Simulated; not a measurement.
# Tm4S8Eu, PBE: a self-consistent calculation at fixed positions

Program: an electronic-structure code (development build), plane waves with its own PAW datasets. The cell is a known structure type with other elements put in, then strained and with its atoms displaced. It was generated, and needn't be a real material.

## Input

Lengths are in Å, energies in eV and positions fractional. Keys for the starting density, mixing and convergence are left out.

```yaml
crystal:
  lattice:
    - [7.286597, -0.009545, 0.032902]
    - [3.593729, 6.416557, -0.018799]
    - [3.626271, 2.086395, 6.097613]
  atoms:
    - { symbol: Tm, position: [0.40213, 0.397293, 0.392958] }
    - { symbol: S, position: [0.644362, 0.629328, 0.639842] }
    - { symbol: S, position: [0.641675, 0.647572, 0.0952] }
    - { symbol: S, position: [0.09815, 0.642836, 0.64074] }
    - { symbol: S, position: [0.639685, 0.106722, 0.629258] }
    - { symbol: Eu, position: [0.003473, 0.998022, 0.998494] }
    - { symbol: S, position: [0.14872, 0.150813, 0.607178] }
    - { symbol: S, position: [0.607464, 0.148605, 0.151554] }
    - { symbol: S, position: [0.132395, 0.614604, 0.14933] }
    - { symbol: S, position: [0.127889, 0.129447, 0.143626] }
    - { symbol: Tm, position: [0.404203, 0.40883, 0.810424] }
    - { symbol: Tm, position: [0.807685, 0.399403, 0.397278] }
    - { symbol: Tm, position: [0.399825, 0.812949, 0.393412] }
kpoints:
  mp_grid: { grid: [3, 3, 3], shift: [0.5, 0.0, 0.0] }
magnetization:
  spin_polarized: false
scf:
  occupations: { method: fermi_dirac }
  lower_state_search: "off"
hamiltonian:
  pseudopotentials: { kind: paw }
  xc: pbe
basis:
  ecutwfc: 420
```

## Result

- Free energy: -67635.7592 eV per cell, -5202.7507 eV per atom (its zero depends on the PAW datasets)
- Energy extrapolated to zero smearing: -67634.7055 eV per cell
- Valence electrons: 157
- k-points at the start of the run: 14
- Spin: not polarised

Electrons near each atom are the smooth valence density's integral over a sphere (radii in Å: Tm 1.40, S 1.32, Eu 1.40). The spheres may overlap, only waves up to 11 Å⁻¹ are summed, and the values aren't ionic charges.

| Atom | Electrons |
|---|---|
| Tm 1 | 21.18 |
| S 2 | 5.43 |
| S 3 | 5.42 |
| S 4 | 5.40 |
| S 5 | 5.44 |
| Eu 6 | 15.24 |
| S 7 | 5.44 |
| S 8 | 5.46 |
| S 9 | 5.47 |
| S 10 | 5.43 |
| Tm 11 | 21.12 |
| Tm 12 | 21.16 |
| Tm 13 | 21.12 |

Long-wave Fourier components of the smooth valence density, as its integral over the cell times exp(-iG·r), in electrons:

| h k l | d, Å | Re | Im |
|---|---|---|---|
| 0 0 1 | 6.093 | -27.2 | -19.0 |
| 0 1 0 | 6.084 | -28.0 | -16.3 |
| 1 0 0 | 5.989 | -28.0 | -15.9 |
| 1 1 1 | 5.962 | -23.8 | 18.1 |
| 1 0 1 | 5.247 | 31.0 | -0.20 |
| 0 1 1 | 5.221 | 29.8 | 0.28 |
| 1 1 0 | 5.201 | 33.4 | -0.98 |
| 0 1 -1 | 3.747 | 17.3 | 2.47 |
| 1 -1 0 | 3.705 | 17.0 | -1.76 |
| 1 1 2 | 3.696 | 15.2 | 0.91 |
| 1 0 -1 | 3.693 | 17.4 | -1.24 |
| 1 2 1 | 3.676 | 15.5 | -5.29 |
| 2 1 1 | 3.643 | 16.5 | -4.30 |
| 1 -1 1 | 3.186 | 24.8 | 23.1 |

This state isn't known to be the ground state.
